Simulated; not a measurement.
# Pb2F2Cl2, PBE: a self-consistent calculation at fixed positions

Program: an electronic-structure code (development build), plane waves with its own PAW datasets. The cell is strained, with displaced atoms. It was generated, and needn't be a real material.

## Input

Lengths are in Å, energies in eV and positions fractional. Keys for the starting density, mixing and convergence are left out.

```yaml
crystal:
  lattice:
    - [4.153281, 0.063872, 0.003075]
    - [0.063872, 4.288574, 0.023048]
    - [0.005421, 0.04063, 7.411925]
  atoms:
    - { symbol: Pb, position: [0.029833, 0.481064, 0.22335] }
    - { symbol: Pb, position: [0.538029, 0.005954, 0.782158] }
    - { symbol: F, position: [0.096708, 0.51563, 0.653674] }
    - { symbol: F, position: [0.517238, 0.98514, 0.333129] }
    - { symbol: Cl, position: [0.9974, 0.000844, 0.992619] }
    - { symbol: Cl, position: [0.519463, 0.489372, 0.009536] }
kpoints:
  mp_grid: { grid: [4, 4, 3], shift: [0.0, 0.0, 0.5] }
magnetization:
  spin_polarized: false
scf:
  occupations: { method: fermi_dirac }
  lower_state_search: "off"
hamiltonian:
  pseudopotentials: { kind: paw }
  xc: pbe
basis:
  ecutwfc: 420
```

## Result

- Free energy: -27589.9562 eV per cell, -4598.3260 eV per atom (its zero depends on the PAW datasets)
- Energy extrapolated to zero smearing: -27589.9562 eV per cell
- Valence electrons: 56
- k-points at the start of the run: 26
- Spin: not polarised

Electrons near each atom are the smooth valence density's integral over a sphere (radii in Å: Pb 1.40, F 0.96, Cl 1.28). The spheres may overlap, only waves up to 11 Å⁻¹ are summed, and the values aren't ionic charges.

| Atom | Electrons |
|---|---|
| Pb 1 | 11.83 |
| Pb 2 | 11.86 |
| F 3 | 6.60 |
| F 4 | 6.60 |
| Cl 5 | 6.40 |
| Cl 6 | 6.39 |

Long-wave Fourier components of the smooth valence density, as its integral over the cell times exp(-iG·r), in electrons:

| h k l | d, Å | Re | Im |
|---|---|---|---|
| 0 0 1 | 7.412 | 9.55 | -0.46 |
| 0 1 0 | 4.287 | 0.08 | -0.65 |
| 1 0 0 | 4.152 | -0.97 | -1.80 |
| 0 1 1 | 3.728 | 0.02 | 6.47 |
| 0 0 2 | 3.706 | -12.8 | 0.01 |
| 0 1 -1 | 3.694 | 1.48 | -8.80 |
| 1 0 1 | 3.624 | -0.21 | -4.61 |
| 1 0 -1 | 3.620 | 0.11 | 9.42 |
| 1 1 0 | 3.029 | -17.4 | 6.11 |
| 1 -1 0 | 2.938 | -17.5 | 6.87 |
| 0 1 2 | 2.819 | -0.78 | 15.7 |
| 1 1 1 | 2.812 | 4.72 | -0.15 |
| 1 1 -1 | 2.795 | 13.0 | -3.19 |
| 0 1 -2 | 2.789 | -0.52 | -14.8 |

This state isn't known to be the ground state.
